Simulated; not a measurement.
# Bi2S3, PBE with spin-orbit coupling: a self-consistent calculation at fixed positions

Program: an electronic-structure code (development build), plane waves with its own PAW datasets. The cell is a known structure type with other elements put in, at an estimated volume. It was generated, and needn't be a real material.

## Input

Lengths are in Å, energies in eV and positions fractional. Keys for the starting density, mixing and convergence are left out.

```yaml
crystal:
  lattice:
    - [4.050229, 0.0, 0.0]
    - [-2.025114, 3.507606, 0.0]
    - [-2.025114, 1.169202, 9.120735]
  atoms:
    - { symbol: Bi, position: [0.188, 0.812, 0.564] }
    - { symbol: Bi, position: [0.598, 0.402, 0.794] }
    - { symbol: S, position: [0.389, 0.611, 0.167] }
    - { symbol: S, position: [0.8, 0.2, 0.4] }
    - { symbol: S, position: [0.0, 0.0, 0.0] }
kpoints:
  mp_grid: { grid: [5, 5, 2], shift: [0.0, 0.0, 0.0] }
magnetization:
  noncollinear: true
  spin_orbit: true
scf:
  occupations: { method: gaussian, width: 0.0209 }
hamiltonian:
  pseudopotentials: { kind: paw_fr }
  xc: pbe
basis:
  ecutwfc: 420
```

## Result

- Free energy: -27580.8226 eV per cell, -5516.1645 eV per atom (its zero depends on the PAW datasets)
- Energy extrapolated to zero smearing: -27580.8221 eV per cell
- Valence electrons: 48
- k-points at the start of the run: 18
- Spin: spinor wavefunctions, with every site's spin moment under 0.01 μB

Electrons near each atom are the smooth valence density's integral over a sphere (radii in Å: Bi 1.40, S 1.32). The spheres may overlap, only waves up to 11 Å⁻¹ are summed, and the values aren't ionic charges.

| Atom | Electrons |
|---|---|
| Bi 1 | 12.82 |
| Bi 2 | 12.83 |
| S 3 | 4.86 |
| S 4 | 5.09 |
| S 5 | 4.92 |

Long-wave Fourier components of the smooth valence density, as its integral over the cell times exp(-iG·r), in electrons:

| h k l | d, Å | Re | Im |
|---|---|---|---|
| 0 0 1 | 9.121 | -5.10 | 10.6 |
| 0 0 2 | 4.560 | 1.52 | -1.73 |
| 0 1 0 | 3.479 | -2.26 | 2.10 |
| 1 -1 -1 | 3.479 | -2.26 | 2.10 |
| 1 0 0 | 3.479 | -2.26 | -2.10 |
| 0 1 1 | 3.398 | -2.29 | -9.75 |
| 1 -1 0 | 3.398 | -2.29 | -9.76 |
| 1 0 -1 | 3.398 | -2.29 | 9.75 |
| 0 1 -1 | 3.121 | -5.29 | -1.37 |
| 1 -1 -2 | 3.121 | -5.28 | -1.37 |
| 1 0 1 | 3.121 | -5.29 | 1.37 |
| 0 0 3 | 3.040 | -7.95 | -0.38 |
| 0 1 2 | 2.953 | 22.2 | 4.17 |
| 1 -1 1 | 2.953 | 22.2 | 4.17 |

This state isn't known to be the ground state.
